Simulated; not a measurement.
# Ba2ZnN2, r2SCAN +U with spin-orbit coupling: a self-consistent calculation at fixed positions

Program: an electronic-structure code (development build), plane waves with its own PAW datasets. The cell is strained, with displaced atoms. It was generated, and needn't be a real material.

## Input

Lengths are in Å, energies in eV and positions fractional. Keys for the starting density, mixing and convergence are left out.

```yaml
crystal:
  lattice:
    - [0.057867, 4.195147, 0.045455]
    - [4.284831, 0.057867, -0.013745]
    - [2.192959, 2.055045, -6.682745]
  atoms:
    - { symbol: Ba, position: [0.482041, 0.398404, 0.27932] }
    - { symbol: Ba, position: [0.669305, 0.644964, 0.706117] }
    - { symbol: Zn, position: [0.916658, 0.012912, 0.962358] }
    - { symbol: "N", position: [0.133391, 0.13507, 0.669829] }
    - { symbol: "N", position: [0.917687, 0.828506, 0.267829] }
kpoints:
  mp_grid: { grid: [5, 5, 3], shift: [0.5, 0.0, 0.0] }
magnetization:
  noncollinear: true
  spin_orbit: true
scf:
  occupations: { method: fermi_dirac, width: 0.0248 }
hamiltonian:
  pseudopotentials: { kind: paw_fr }
  xc: r2scan
  hubbard:
    projectors: all-electron-ortho-atomic
    sites: [{ species: Zn, l: d, u_eff: 5.74 }]
basis:
  ecutwfc: 500
```

## Result

- Free energy: -15996.0952 eV per cell, -3199.2190 eV per atom (its zero depends on the PAW datasets)
- Energy extrapolated to zero smearing: -15996.0952 eV per cell
- Valence electrons: 42
- k-points at the start of the run: 38
- Spin: spinor wavefunctions, with every site's spin moment under 0.01 μB

Electrons near each atom are the smooth valence density's integral over a sphere (radii in Å: Ba 1.40, Zn 1.40, N 1.02). The spheres may overlap, only waves up to 11 Å⁻¹ are summed, and the values aren't ionic charges.

| Atom | Electrons |
|---|---|
| Ba 1 | 7.41 |
| Ba 2 | 7.38 |
| Zn 3 | 11.43 |
| N 4 | 4.62 |
| N 5 | 4.57 |

Eigenvalues of the Hubbard occupation matrices (spin and orbital together):

- Zn 3 3d: 0.98 0.98 1.00 1.00 1.00 1.00 1.00 1.00 1.00 1.00

Long-wave Fourier components of the smooth valence density, as the integral over the cell of the density times exp(-iG·r), in electrons:

| h k l | d, Å | Re | Im |
|---|---|---|---|
| 0 0 1 | 6.697 | 4.20 | 1.78 |
| 0 1 1 | 4.088 | 9.10 | 3.63 |
| 0 1 0 | 4.072 | 7.08 | 0.76 |
| 1 0 0 | 4.027 | 7.19 | 7.71 |
| 1 0 1 | 3.977 | 6.71 | 8.25 |
| 0 0 2 | 3.349 | -5.55 | 0.87 |
| 0 1 2 | 3.102 | 8.97 | -0.29 |
| 1 0 -1 | 3.090 | 7.16 | 1.90 |
| 0 1 -1 | 3.080 | 7.31 | -3.18 |
| 1 1 1 | 3.038 | 18.7 | 3.03 |
| 1 0 2 | 3.024 | 4.18 | 2.91 |
| 1 -1 0 | 2.956 | 19.4 | 0.82 |
| 1 1 0 | 2.778 | 7.78 | 2.73 |
| 1 1 2 | 2.756 | -1.34 | 7.01 |

This state isn't known to be the ground state.
